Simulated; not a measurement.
# In3Ce3Ni3, r2SCAN: a self-consistent calculation at fixed positions

Program: an electronic-structure code (development build), plane waves with its own PAW datasets. The cell is a known structure type with other elements put in, at an estimated volume. It was generated, and needn't be a real material.

## Input

Lengths are in Å, energies in eV and positions fractional. Keys for the starting density, mixing and convergence are left out.

```yaml
crystal:
  lattice:
    - [3.81074, 6.600392, 0.0]
    - [-3.81074, 6.600392, 0.0]
    - [0.0, 0.0, 3.976157]
  atoms:
    - { symbol: In, position: [0.2487, 0.7513, 0.5] }
    - { symbol: In, position: [0.7513, 0.0, 0.5] }
    - { symbol: In, position: [0.0, 0.2487, 0.5] }
    - { symbol: Ce, position: [0.5868, 0.4132, 0.0] }
    - { symbol: Ce, position: [0.4132, 0.0, 0.0] }
    - { symbol: Ce, position: [0.0, 0.5868, 0.0] }
    - { symbol: Ni, position: [0.3333, 0.3334, 0.5] }
    - { symbol: Ni, position: [0.6667, 0.6666, 0.5] }
    - { symbol: Ni, position: [0.0, 0.0, 0.0] }
kpoints:
  mp_grid: { grid: [3, 3, 5], shift: [0.0, 0.0, 0.5] }
magnetization:
  spin_polarized: false
scf:
  occupations: { method: fermi_dirac, width: 0.0631 }
  lower_state_search: standard
hamiltonian:
  pseudopotentials: { kind: paw }
  xc: r2scan
basis:
  ecutwfc: 500
```

## Result

- Free energy: -54144.4036 eV per cell, -6016.0448 eV per atom (its zero depends on the PAW datasets)
- Energy extrapolated to zero smearing: -54144.3130 eV per cell
- Valence electrons: 129
- k-points at the start of the run: 12
- Spin: not polarised

Electrons near each atom are the smooth valence density's integral over a sphere (radii in Å: In 1.40, Ce 1.40, Ni 1.38). The spheres may overlap, only waves up to 11 Å⁻¹ are summed, and the values aren't ionic charges.

| Atom | Electrons |
|---|---|
| In 1 | 11.58 |
| In 2 | 11.58 |
| In 3 | 11.58 |
| Ce 4 | 9.29 |
| Ce 5 | 9.29 |
| Ce 6 | 9.29 |
| Ni 7 | 17.50 |
| Ni 8 | 17.50 |
| Ni 9 | 17.54 |

Long-wave Fourier components of the smooth valence density, as its integral over the cell times exp(-iG·r), in electrons:

| h k l | d, Å | Re | Im |
|---|---|---|---|
| 0 1 0 | 6.600 | 4.80 | 0.00 |
| 1 0 0 | 6.600 | 4.82 | 0.00 |
| 1 1 0 | 6.600 | 4.82 | 0.00 |
| 0 0 1 | 3.976 | -23.3 | 0.00 |
| 1 2 0 | 3.811 | 28.3 | 5.86 |
| 1 -1 0 | 3.811 | 28.3 | 5.86 |
| 2 1 0 | 3.811 | 28.3 | -5.86 |
| 0 1 1 | 3.406 | 16.6 | 0.00 |
| 0 1 -1 | 3.406 | 16.6 | 0.00 |
| 1 0 1 | 3.406 | 16.6 | 0.00 |
| 1 0 -1 | 3.406 | 16.6 | 0.00 |
| 1 1 1 | 3.406 | 16.6 | 0.00 |
| 1 1 -1 | 3.406 | 16.6 | 0.00 |
| 0 2 0 | 3.300 | 1.88 | 0.00 |

This state isn't known to be the ground state.
